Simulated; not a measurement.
# Zn4Eu2B6, PBE: a self-consistent calculation at fixed positions

Program: an electronic-structure code (development build), plane waves with its own PAW datasets. The cell is a known structure type with other elements put in, then strained and with its atoms displaced. It was generated, and needn't be a real material.

## Input

Lengths are in Å, energies in eV and positions fractional. Keys for the starting density, mixing and convergence are left out.

```yaml
crystal:
  lattice:
    - [4.517535, 3.501353, -0.001488]
    - [4.51703, -3.500688, -0.037387]
    - [0.019929, -0.024229, -4.651918]
  atoms:
    - { symbol: Zn, position: [0.218218, 0.195556, 0.002761] }
    - { symbol: Zn, position: [0.792557, 0.786131, 0.526291] }
    - { symbol: Zn, position: [0.798749, 0.807548, 0.996981] }
    - { symbol: Zn, position: [0.204734, 0.200048, 0.503893] }
    - { symbol: Eu, position: [0.340085, 0.658761, 0.736407] }
    - { symbol: Eu, position: [0.664715, 0.328013, 0.251054] }
    - { symbol: B, position: [0.552492, 0.095144, 0.741525] }
    - { symbol: B, position: [0.451605, 0.914739, 0.241669] }
    - { symbol: B, position: [0.07483, 0.546021, 0.223044] }
    - { symbol: B, position: [0.927571, 0.439558, 0.746142] }
    - { symbol: B, position: [0.940238, 0.075125, 0.751904] }
    - { symbol: B, position: [0.065166, 0.931921, 0.25512] }
kpoints:
  mp_grid: { grid: [3, 3, 4], shift: [0.5, 0.5, 0.0] }
magnetization:
  spin_polarized: false
scf:
  occupations: { method: fermi_dirac }
  lower_state_search: "off"
hamiltonian:
  pseudopotentials: { kind: paw }
  xc: pbe
basis:
  ecutwfc: 420
```

## Result

- Free energy: -31725.3626 eV per cell, -2643.7802 eV per atom (its zero depends on the PAW datasets)
- Energy extrapolated to zero smearing: -31724.6112 eV per cell
- Valence electrons: 100
- k-points at the start of the run: 19
- Spin: not polarised

Electrons near each atom are the smooth valence density's integral over a sphere (radii in Å: Zn 1.40, Eu 1.40, B 1.15). The spheres may overlap, only waves up to 11 Å⁻¹ are summed, and the values aren't ionic charges.

| Atom | Electrons |
|---|---|
| Zn 1 | 12.10 |
| Zn 2 | 11.99 |
| Zn 3 | 12.09 |
| Zn 4 | 12.08 |
| Eu 5 | 14.88 |
| Eu 6 | 14.90 |
| B 7 | 2.68 |
| B 8 | 2.65 |
| B 9 | 2.61 |
| B 10 | 2.68 |
| B 11 | 2.70 |
| B 12 | 2.65 |

Long-wave Fourier components of the smooth valence density, as its integral over the cell times exp(-iG·r), in electrons:

| h k l | d, Å | Re | Im |
|---|---|---|---|
| 1 0 0 | 5.535 | 0.56 | -0.06 |
| 0 1 0 | 5.534 | 2.61 | -0.85 |
| 0 0 1 | 4.652 | -0.80 | 1.91 |
| 1 1 0 | 4.517 | -9.49 | 0.68 |
| 0 1 1 | 3.584 | -14.5 | -1.15 |
| 1 0 -1 | 3.566 | -13.1 | 0.08 |
| 1 0 1 | 3.556 | 13.8 | 0.68 |
| 0 1 -1 | 3.537 | 17.9 | -0.30 |
| 1 -1 0 | 3.501 | 21.6 | -0.71 |
| 1 1 1 | 3.255 | -1.06 | 0.51 |
| 1 1 -1 | 3.227 | -0.30 | 3.14 |
| 1 -1 -1 | 2.811 | 16.8 | -3.12 |
| 1 -1 1 | 2.783 | -16.2 | 1.77 |
| 2 0 0 | 2.767 | -30.8 | 1.41 |

This state isn't known to be the ground state.
